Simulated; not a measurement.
# Mg8Gd4, r2SCAN: a self-consistent calculation at fixed positions

Program: an electronic-structure code (development build), plane waves with its own PAW datasets. The cell is a known structure type with other elements put in, then strained and with its atoms displaced. It was generated, and needn't be a real material.

## Input

Lengths are in Å, energies in eV and positions fractional. Keys for the starting density, mixing and convergence are left out.

```yaml
crystal:
  lattice:
    - [3.045062, 5.584224, 0.301182]
    - [-2.964241, 5.537562, 0.094962]
    - [0.334337, 0.370805, 9.67838]
  atoms:
    - { symbol: Mg, position: [0.818489, 0.845361, 0.245603] }
    - { symbol: Mg, position: [0.147174, 0.666297, 0.751865] }
    - { symbol: Mg, position: [0.331847, 0.838488, 0.250908] }
    - { symbol: Mg, position: [0.177354, 0.150997, 0.768518] }
    - { symbol: Mg, position: [0.821356, 0.331947, 0.234962] }
    - { symbol: Mg, position: [0.675631, 0.160022, 0.759426] }
    - { symbol: Mg, position: [0.007618, 0.993357, 0.007314] }
    - { symbol: Mg, position: [0.975601, 0.019989, 0.503261] }
    - { symbol: Gd, position: [0.304908, 0.363966, 0.062666] }
    - { symbol: Gd, position: [0.683304, 0.648254, 0.553855] }
    - { symbol: Gd, position: [0.342342, 0.331297, 0.443405] }
    - { symbol: Gd, position: [0.687323, 0.679491, 0.937449] }
kpoints:
  mp_grid: { grid: [4, 4, 2], shift: [0.0, 0.5, 0.0] }
magnetization:
  spin_polarized: false
scf:
  occupations: { method: fermi_dirac, width: 0.1108 }
  lower_state_search: standard
hamiltonian:
  pseudopotentials: { kind: paw }
  xc: r2scan
basis:
  ecutwfc: 500
```

## Result

- Free energy: -52765.3073 eV per cell, -4397.1089 eV per atom (its zero depends on the PAW datasets)
- Energy extrapolated to zero smearing: -52764.9523 eV per cell
- Valence electrons: 152
- k-points at the start of the run: 16
- Spin: not polarised

Electrons near each atom are the smooth valence density's integral over a sphere (radii in Å: Mg 1.40, Gd 1.40). The spheres may overlap, only waves up to 11 Å⁻¹ are summed, and the values aren't ionic charges.

| Atom | Electrons |
|---|---|
| Mg 1 | 8.95 |
| Mg 2 | 8.94 |
| Mg 3 | 8.91 |
| Mg 4 | 8.92 |
| Mg 5 | 8.95 |
| Mg 6 | 8.93 |
| Mg 7 | 8.98 |
| Mg 8 | 8.92 |
| Gd 9 | 15.79 |
| Gd 10 | 15.78 |
| Gd 11 | 15.78 |
| Gd 12 | 15.79 |

Long-wave Fourier components of the smooth valence density, as its integral over the cell times exp(-iG·r), in electrons:

| h k l | d, Å | Re | Im |
|---|---|---|---|
| 0 0 1 | 9.642 | 2.34 | -0.57 |
| 1 1 0 | 5.549 | -5.35 | 2.89 |
| 1 0 0 | 5.302 | 1.04 | 3.00 |
| 0 1 0 | 5.252 | -3.86 | 0.55 |
| 1 1 1 | 4.969 | 0.10 | -1.60 |
| 1 0 1 | 4.844 | 0.31 | -0.26 |
| 0 0 2 | 4.821 | 8.07 | 0.43 |
| 1 1 -1 | 4.664 | -4.56 | 2.58 |
| 0 1 -1 | 4.662 | 4.15 | 1.81 |
| 0 1 1 | 4.565 | -2.45 | 3.18 |
| 1 0 -1 | 4.470 | 7.47 | -4.77 |
| 1 1 2 | 3.779 | -11.0 | -2.95 |
| 1 0 2 | 3.749 | -6.85 | -2.50 |
| 0 1 -2 | 3.597 | -13.0 | -3.75 |

This state isn't known to be the ground state.
